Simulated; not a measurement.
# Si2Cu2Lu2Rh2Ga4Li2, a composed functional +U: a self-consistent calculation at fixed positions

Program: an electronic-structure code (development build), plane waves with its own PAW datasets. The cell is a stack of two films. It was generated, and needn't be a real material.

## Input

Lengths are in Å, energies in eV and positions fractional. Keys for the starting density, mixing and convergence are left out.

```yaml
crystal:
  lattice:
    - [4.226453, 0.025755, 0.102117]
    - [2.09092, -3.60807, 0.059924]
    - [0.36495, -0.036585, 15.951973]
  atoms:
    - { symbol: Si, position: [0.134863, 0.573072, 0.057461], spin: 0.0 }
    - { symbol: Si, position: [0.459599, 0.90629, 0.286662], spin: 0.0 }
    - { symbol: Cu, position: [0.122128, 0.572935, 0.283532], spin: 1.0 }
    - { symbol: Cu, position: [0.46402, 0.897188, 0.053991], spin: 1.0 }
    - { symbol: Lu, position: [0.799994, 0.234209, 0.173595], spin: 0.0 }
    - { symbol: Lu, position: [0.80307, 0.229104, 0.401406], spin: 0.0 }
    - { symbol: Rh, position: [0.026568, 0.089592, 0.588082], spin: 1.0 }
    - { symbol: Rh, position: [0.367149, 0.421747, 0.818684], spin: 1.0 }
    - { symbol: Ga, position: [0.699718, 0.750588, 0.52503], spin: 0.0 }
    - { symbol: Ga, position: [0.037754, 0.091318, 0.760314], spin: 0.0 }
    - { symbol: Ga, position: [0.372372, 0.425709, 0.642696], spin: 0.0 }
    - { symbol: Ga, position: [0.698652, 0.749913, 0.880516], spin: 0.0 }
    - { symbol: Li, position: [0.697451, 0.754899, 0.704173], spin: 0.0 }
    - { symbol: Li, position: [0.025413, 0.100192, 0.940267], spin: 0.0 }
kpoints:
  mp_grid: { grid: [5, 5, 2], shift: [0.5, 0.5, 0.0] }
magnetization:
  spin_polarized: true
scf:
  occupations: { method: fermi_dirac }
hamiltonian:
  pseudopotentials: { kind: paw }
  xc: { exchange: { slater: 0.29, b88: 0.71 }, correlation: vwn5 }
  hubbard:
    projectors: all-electron-ortho-atomic
    sites: [{ species: Cu, l: d, u_eff: 6.44 }]
basis:
  ecutwfc: 420
```

## Result

- Free energy: -72460.4031 eV per cell, -5175.7431 eV per atom (its zero depends on the PAW datasets)
- Energy extrapolated to zero smearing: -72460.2999 eV per cell
- Valence electrons: 188
- k-points at the start of the run: 26
- Spin: collinear, with every site's spin moment under 0.01 μB

Electrons near each atom are the smooth valence density's integral over a sphere (radii in Å: Si 1.40, Cu 1.40, Lu 1.40, Rh 1.40, Ga 1.40, Li 1.40). The spheres may overlap, only waves up to 11 Å⁻¹ are summed, and the values aren't ionic charges.

| Atom | Electrons |
|---|---|
| Si 1 | 3.29 |
| Si 2 | 3.46 |
| Cu 3 | 18.84 |
| Cu 4 | 18.74 |
| Lu 5 | 22.82 |
| Lu 6 | 22.81 |
| Rh 7 | 16.42 |
| Rh 8 | 16.41 |
| Ga 9 | 12.13 |
| Ga 10 | 12.18 |
| Ga 11 | 12.17 |
| Ga 12 | 12.06 |
| Li 13 | 3.04 |
| Li 14 | 2.84 |

Long-wave Fourier components of the smooth valence density, as its integral over the cell times exp(-iG·r), in electrons:

| h k l | d, Å | Re | Im |
|---|---|---|---|
| 0 0 1 | 15.938 | -7.91 | -4.47 |
| 0 0 2 | 7.969 | -14.6 | -5.49 |
| 0 0 3 | 5.313 | -12.0 | -0.02 |
| 0 0 4 | 3.985 | -16.5 | -23.0 |
| 1 0 0 | 3.668 | 9.28 | 19.6 |
| 1 1 0 | 3.628 | 22.4 | -7.03 |
| 0 1 0 | 3.621 | 3.55 | -20.8 |
| 1 0 1 | 3.605 | -2.65 | -22.4 |
| 1 1 1 | 3.571 | -17.6 | -16.1 |
| 1 0 -1 | 3.545 | -44.6 | 3.47 |
| 0 1 1 | 3.535 | -2.36 | 19.0 |
| 0 1 -1 | 3.527 | 14.7 | 12.3 |
| 1 1 -1 | 3.505 | -19.5 | 3.30 |
| 1 0 2 | 3.381 | -26.7 | 23.0 |

This state isn't known to be the ground state.
